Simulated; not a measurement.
# Cu2Zn2, PBE: a self-consistent calculation at fixed positions

Program: an electronic-structure code (development build), plane waves with its own PAW datasets. The cell matches entry 9008814 of the Crystallography Open Database, at 1.017 times its volume per atom.

## Input

Lengths are in Å, energies in eV and positions fractional. Keys for the starting density, mixing and convergence are left out.

```yaml
crystal:
  lattice:
    - [2.96158763, 2.96158763, 0.0]
    - [2.96158763, -2.96158763, 0.0]
    - [0.0, 0.0, 2.96158763]
  atoms:
    - { symbol: Cu, position: [0.0, 0.0, 0.0] }
    - { symbol: Cu, position: [0.5, 0.5, 0.0] }
    - { symbol: Zn, position: [0.0, 0.5, 0.5] }
    - { symbol: Zn, position: [0.5, 0.0, 0.5] }
kpoints:
  mp_grid: { grid: [4, 4, 6], shift: [0.0, 0.0, 0.5] }
magnetization:
  spin_polarized: false
scf:
  occupations: { method: fermi_dirac }
hamiltonian:
  pseudopotentials: { kind: paw }
  xc: pbe
basis:
  ecutwfc: 420
```

## Result

- Free energy: -19888.7497 eV per cell, -4972.1874 eV per atom (its zero depends on the PAW datasets)
- Energy extrapolated to zero smearing: -19888.7153 eV per cell
- Valence electrons: 62
- k-points at the start of the run: 18
- Spin: not polarised

Electrons near each atom are the smooth valence density's integral over a sphere (radii in Å: Cu 1.40, Zn 1.40). The spheres may overlap, only waves up to 11 Å⁻¹ are summed, and the values aren't ionic charges.

| Atom | Electrons |
|---|---|
| Cu 1 | 18.79 |
| Cu 2 | 18.79 |
| Zn 3 | 11.64 |
| Zn 4 | 11.64 |

Long-wave Fourier components of the smooth valence density, as its integral over the cell times exp(-iG·r), in electrons:

| h k l | d, Å | Re | Im |
|---|---|---|---|
| 0 0 1 | 2.962 | 12.2 | 0.00 |
| 1 1 0 | 2.962 | 12.2 | 0.00 |
| 1 -1 0 | 2.962 | 12.2 | 0.00 |
| 0 2 0 | 2.094 | 36.7 | 0.00 |
| 1 1 1 | 2.094 | 36.7 | 0.00 |
| 1 1 -1 | 2.094 | 36.7 | 0.00 |
| 1 -1 1 | 2.094 | 36.7 | 0.00 |
| 1 -1 -1 | 2.094 | 36.7 | 0.00 |
| 2 0 0 | 2.094 | 36.7 | 0.00 |
| 0 2 1 | 1.710 | 8.73 | 0.00 |
| 0 2 -1 | 1.710 | 8.73 | 0.00 |
| 2 0 1 | 1.710 | 8.73 | 0.00 |
| 2 0 -1 | 1.710 | 8.73 | 0.00 |
| 0 0 2 | 1.481 | 26.5 | 0.00 |

This state isn't known to be the ground state.
